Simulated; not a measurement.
# Ge2ThRu2, r2SCAN with spin-orbit coupling: a self-consistent calculation at fixed positions

Program: an electronic-structure code (development build), plane waves with its own PAW datasets. The cell is strained, with displaced atoms. It was generated, and needn't be a real material.

## Input

Lengths are in Å, energies in eV and positions fractional. Keys for the starting density, mixing and convergence are left out.

```yaml
crystal:
  lattice:
    - [-0.041567, 4.313465, -0.112816]
    - [4.067467, -0.041567, 0.051645]
    - [1.952742, 2.267471, -5.069692]
  atoms:
    - { symbol: Ge, position: [0.353417, 0.416574, 0.208547] }
    - { symbol: Ge, position: [0.665149, 0.59242, 0.780317] }
    - { symbol: Th, position: [0.017916, 0.013999, 0.93986] }
    - { symbol: Ru, position: [0.730798, 0.199513, 0.514013] }
    - { symbol: Ru, position: [0.231751, 0.7173, 0.535644] }
kpoints:
  mp_grid: { grid: [5, 5, 4], shift: [0.0, 0.5, 0.5] }
magnetization:
  noncollinear: true
  spin_orbit: true
scf:
  occupations: { method: fermi_dirac, width: 0.0165 }
hamiltonian:
  pseudopotentials: { kind: paw_fr }
  xc: r2scan
basis:
  ecutwfc: 500
```

## Result

- Free energy: -33583.5159 eV per cell, -6716.7032 eV per atom (its zero depends on the PAW datasets)
- Energy extrapolated to zero smearing: -33583.5144 eV per cell
- Valence electrons: 72
- k-points at the start of the run: 50
- Spin: spinor wavefunctions, with every site's spin moment under 0.01 μB

Electrons near each atom are the smooth valence density's integral over a sphere (radii in Å: Ge 1.40, Th 1.40, Ru 1.40). The spheres may overlap, only waves up to 11 Å⁻¹ are summed, and the values aren't ionic charges.

| Atom | Electrons |
|---|---|
| Ge 1 | 13.45 |
| Ge 2 | 13.97 |
| Th 3 | 8.65 |
| Ru 4 | 15.30 |
| Ru 5 | 15.44 |

Long-wave Fourier components of the smooth valence density, as the integral over the cell of the density times exp(-iG·r), in electrons:

| h k l | d, Å | Re | Im |
|---|---|---|---|
| 0 0 1 | 5.033 | -13.7 | 7.24 |
| 1 0 1 | 4.037 | -13.2 | 2.09 |
| 1 0 0 | 3.889 | -6.45 | 0.04 |
| 0 1 0 | 3.802 | -11.6 | 0.35 |
| 0 1 1 | 3.739 | -12.7 | 1.22 |
| 1 -1 0 | 2.985 | 2.25 | 2.14 |
| 1 1 1 | 2.930 | 3.95 | -4.54 |
| 1 0 2 | 2.716 | 2.54 | 2.34 |
| 1 -1 1 | 2.630 | 29.6 | -4.01 |
| 0 1 -1 | 2.619 | 8.31 | -1.54 |
| 1 0 -1 | 2.583 | 13.3 | -2.69 |
| 0 1 2 | 2.558 | 14.5 | 1.85 |
| 1 1 2 | 2.552 | 25.2 | 2.29 |
| 0 0 2 | 2.516 | 1.09 | -4.33 |

This state isn't known to be the ground state.
